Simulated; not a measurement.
# Ge2Cl5Rb3, r2SCAN: a self-consistent calculation at fixed positions

Program: an electronic-structure code (development build), plane waves with its own PAW datasets. The cell is a crystal's, with a point defect. It was generated, and needn't be a real material.

## Input

Lengths are in Å, energies in eV and positions fractional. Keys for the starting density, mixing and convergence are left out.

```yaml
crystal:
  lattice:
    - [8.295286, 0.016871, -0.008611]
    - [0.01466, 7.280326, 0.005028]
    - [-1.700521, 0.000586, 5.795227]
  atoms:
    - { symbol: Ge, position: [0.098593, 0.212098, 0.048336] }
    - { symbol: Ge, position: [0.878715, 0.778156, 0.897972] }
    - { symbol: Cl, position: [0.104091, 0.252671, 0.686584] }
    - { symbol: Cl, position: [0.876009, 0.75495, 0.354084] }
    - { symbol: Cl, position: [0.312293, 0.999735, 0.198212] }
    - { symbol: Rb, position: [0.680645, 0.500542, 0.78592] }
    - { symbol: Cl, position: [0.659902, 0.951305, 0.822247] }
    - { symbol: Cl, position: [0.322456, 0.522538, 0.165197] }
    - { symbol: Rb, position: [0.66196, 0.239283, 0.32231] }
    - { symbol: Rb, position: [0.301444, 0.728476, 0.637409] }
kpoints:
  mp_grid: { grid: [3, 3, 3], shift: [0.0, 0.5, 0.5] }
magnetization:
  spin_polarized: false
scf:
  occupations: { method: fermi_dirac }
  lower_state_search: "off"
hamiltonian:
  pseudopotentials: { kind: paw }
  xc: r2scan
total_charge: -2
basis:
  ecutwfc: 500
```

## Result

- Free energy: -23856.2809 eV per cell, -2385.6281 eV per atom (its zero depends on the PAW datasets)
- Energy extrapolated to zero smearing: -23856.2258 eV per cell
- Valence electrons: 92
- k-points at the start of the run: 14
- Spin: not polarised

Electrons near each atom are the smooth valence density's integral over a sphere (radii in Å: Ge 1.40, Cl 1.28, Rb 1.40). The spheres may overlap, only waves up to 11 Å⁻¹ are summed, and the values aren't ionic charges.

| Atom | Electrons |
|---|---|
| Ge 1 | 12.88 |
| Ge 2 | 13.07 |
| Cl 3 | 6.30 |
| Cl 4 | 6.18 |
| Cl 5 | 6.29 |
| Rb 6 | 7.63 |
| Cl 7 | 6.36 |
| Cl 8 | 6.23 |
| Rb 9 | 7.49 |
| Rb 10 | 7.48 |

Long-wave Fourier components of the smooth valence density, as its integral over the cell times exp(-iG·r), in electrons:

| h k l | d, Å | Re | Im |
|---|---|---|---|
| 1 0 0 | 7.957 | 11.5 | 2.09 |
| 0 1 0 | 7.280 | 3.39 | 3.12 |
| 0 0 1 | 5.793 | 17.6 | 4.75 |
| 1 0 -1 | 5.478 | 22.1 | -3.88 |
| 1 1 0 | 5.383 | -7.20 | -1.51 |
| 1 -1 0 | 5.360 | 15.8 | 0.80 |
| 0 1 1 | 4.536 | -7.59 | -5.57 |
| 0 1 -1 | 4.530 | 16.4 | -0.31 |
| 1 1 -1 | 4.380 | -14.9 | 1.17 |
| 1 -1 -1 | 4.374 | 22.1 | -1.48 |
| 1 0 1 | 4.158 | 1.07 | 3.02 |
| 2 0 0 | 3.979 | -13.0 | -1.80 |
| 2 0 -1 | 3.822 | -2.50 | -1.58 |
| 0 2 0 | 3.640 | -20.9 | -1.55 |

This state isn't known to be the ground state.
